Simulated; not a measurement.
# Ag4O4Ni2, r2SCAN: a self-consistent calculation at fixed positions

Program: an electronic-structure code (development build), plane waves with its own PAW datasets. The cell matches entry 1528977 of the Crystallography Open Database, at 0.986 times its volume per atom.

## Input

Lengths are in Å, energies in eV and positions fractional. Keys for the starting density, mixing and convergence are left out.

```yaml
crystal:
  lattice:
    - [1.45049447, -0.83744422, 15.98468892]
    - [-1.45049447, 0.83744422, 7.99234446]
    - [1.45049447, 2.51233266, 0.0]
  atoms:
    - { symbol: Ag, position: [0.2137, 0.2137, 0.0] }
    - { symbol: Ag, position: [0.7137, 0.2137, 0.5] }
    - { symbol: Ag, position: [0.2863, 0.7863, 0.5] }
    - { symbol: Ag, position: [0.7863, 0.7863, 0.0] }
    - { symbol: O, position: [0.3762, 0.3762, 0.0] }
    - { symbol: O, position: [0.8762, 0.3762, 0.5] }
    - { symbol: O, position: [0.1238, 0.6238, 0.5] }
    - { symbol: O, position: [0.6238, 0.6238, 0.0] }
    - { symbol: Ni, position: [0.0, 0.0, 0.0] }
    - { symbol: Ni, position: [0.5, 0.0, 0.5] }
kpoints:
  mp_grid: { grid: [4, 7, 6], shift: [0.0, 0.5, 0.5] }
magnetization:
  spin_polarized: true
scf:
  occupations: { method: fermi_dirac }
hamiltonian:
  pseudopotentials: { kind: paw }
  xc: r2scan
total_charge: 1
basis:
  ecutwfc: 500
```

## Result

- Free energy: -44391.3321 eV per cell, -4439.1332 eV per atom (its zero depends on the PAW datasets)
- Energy extrapolated to zero smearing: -44391.2685 eV per cell
- Valence electrons: 135
- k-points at the start of the run: 84 (the crystal's symmetry wasn't imposed)
- Spin: collinear
- Total spin moment of the cell: about 0.0 μB

Electrons near each atom are the smooth valence density's integral over a sphere (radii in Å: Ag 1.40, O 0.95, Ni 1.38). The spheres may overlap, only waves up to 11 Å⁻¹ are summed, and the values aren't ionic charges. The spin moments are the program's own, from other spheres that don't overlap.

| Atom | Electrons | Spin moment, μB |
|---|---|---|
| Ag 1 | 17.99 | 0.01 |
| Ag 2 | 17.99 | -0.01 |
| Ag 3 | 17.99 | -0.01 |
| Ag 4 | 17.99 | 0.01 |
| O 5 | 5.62 | -0.02 |
| O 6 | 5.62 | 0.02 |
| O 7 | 5.62 | 0.02 |
| O 8 | 5.62 | -0.02 |
| Ni 9 | 18.22 | -0.84 |
| Ni 10 | 18.22 | 0.84 |

Long-wave Fourier components of the smooth valence density, as its integral over the cell times exp(-iG·r), in electrons:

| h k l | d, Å | Re | Im |
|---|---|---|---|
| 2 1 0 | 7.992 | 5.13 | 0.00 |
| 4 2 0 | 3.996 | 17.3 | 0.00 |
| 6 3 0 | 2.664 | 53.6 | 0.00 |
| 1 0 -1 | 2.499 | 23.3 | 0.00 |
| 0 1 0 | 2.499 | 23.3 | 0.00 |
| 1 0 1 | 2.499 | 23.3 | 0.00 |
| 1 1 1 | 2.459 | -14.0 | 0.00 |
| 1 1 -1 | 2.459 | -14.0 | 0.00 |
| 2 0 0 | 2.459 | -14.0 | 0.00 |
| 3 1 -1 | 2.317 | 33.5 | 0.00 |
| 2 2 0 | 2.317 | 33.5 | 0.00 |
| 3 1 1 | 2.317 | 33.5 | 0.00 |
| 3 2 1 | 2.225 | 67.6 | 0.00 |
| 3 2 -1 | 2.225 | 67.6 | 0.00 |

This state isn't known to be the ground state.
